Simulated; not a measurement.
# Mg2Se2, PBEsol: a self-consistent calculation at fixed positions

Program: an electronic-structure code (development build), plane waves with its own PAW datasets. The cell is strained, with displaced atoms. It was generated, and needn't be a real material.

## Input

Lengths are in Å, energies in eV and positions fractional. Keys for the starting density, mixing and convergence are left out.

```yaml
crystal:
  lattice:
    - [-2.635275, 5.462033, 2.76267]
    - [2.809672, 0.067006, 2.803054]
    - [2.832154, 2.807194, 0.044524]
  atoms:
    - { symbol: Mg, position: [0.977463, 0.907864, 0.021245] }
    - { symbol: Mg, position: [0.521166, 0.510155, 0.000885] }
    - { symbol: Se, position: [0.249813, 0.673852, 0.42781] }
    - { symbol: Se, position: [0.78265, 0.281299, 0.429976] }
kpoints:
  mp_grid: { grid: [3, 5, 6], shift: [0.0, 0.5, 0.0] }
magnetization:
  spin_polarized: false
scf:
  occupations: { method: fermi_dirac }
  lower_state_search: "off"
hamiltonian:
  pseudopotentials: { kind: paw }
  xc: pbesol
basis:
  ecutwfc: 420
```

## Result

- Free energy: -14676.6641 eV per cell, -3669.1660 eV per atom (its zero depends on the PAW datasets)
- Energy extrapolated to zero smearing: -14676.6641 eV per cell
- Valence electrons: 52
- k-points at the start of the run: 46
- Spin: not polarised

Electrons near each atom are the smooth valence density's integral over a sphere (radii in Å: Mg 1.40, Se 1.40). The spheres may overlap, only waves up to 11 Å⁻¹ are summed, and the values aren't ionic charges.

| Atom | Electrons |
|---|---|
| Mg 1 | 9.08 |
| Mg 2 | 8.90 |
| Se 3 | 15.11 |
| Se 4 | 15.22 |

Long-wave Fourier components of the smooth valence density, as its integral over the cell times exp(-iG·r), in electrons:

| h k l | d, Å | Re | Im |
|---|---|---|---|
| 1 0 0 | 6.273 | 2.98 | 2.03 |
| 0 1 1 | 3.405 | 6.01 | 8.22 |
| 1 0 1 | 3.344 | -2.31 | 0.20 |
| 0 1 0 | 3.341 | -8.89 | 3.42 |
| 1 1 1 | 3.271 | -5.20 | -7.21 |
| 0 0 1 | 3.202 | -6.15 | -11.0 |
| 1 -1 0 | 3.167 | -7.69 | 1.72 |
| 2 0 0 | 3.137 | -7.79 | 4.63 |
| 1 -1 -1 | 2.775 | 28.8 | -15.2 |
| 1 1 0 | 2.770 | 30.4 | 3.86 |
| 2 0 1 | 2.751 | 32.7 | 3.99 |
| 2 1 1 | 2.569 | -10.8 | 2.72 |
| 1 0 -1 | 2.528 | -1.78 | 3.55 |
| 2 -1 0 | 2.495 | 2.25 | -1.52 |

This state isn't known to be the ground state.
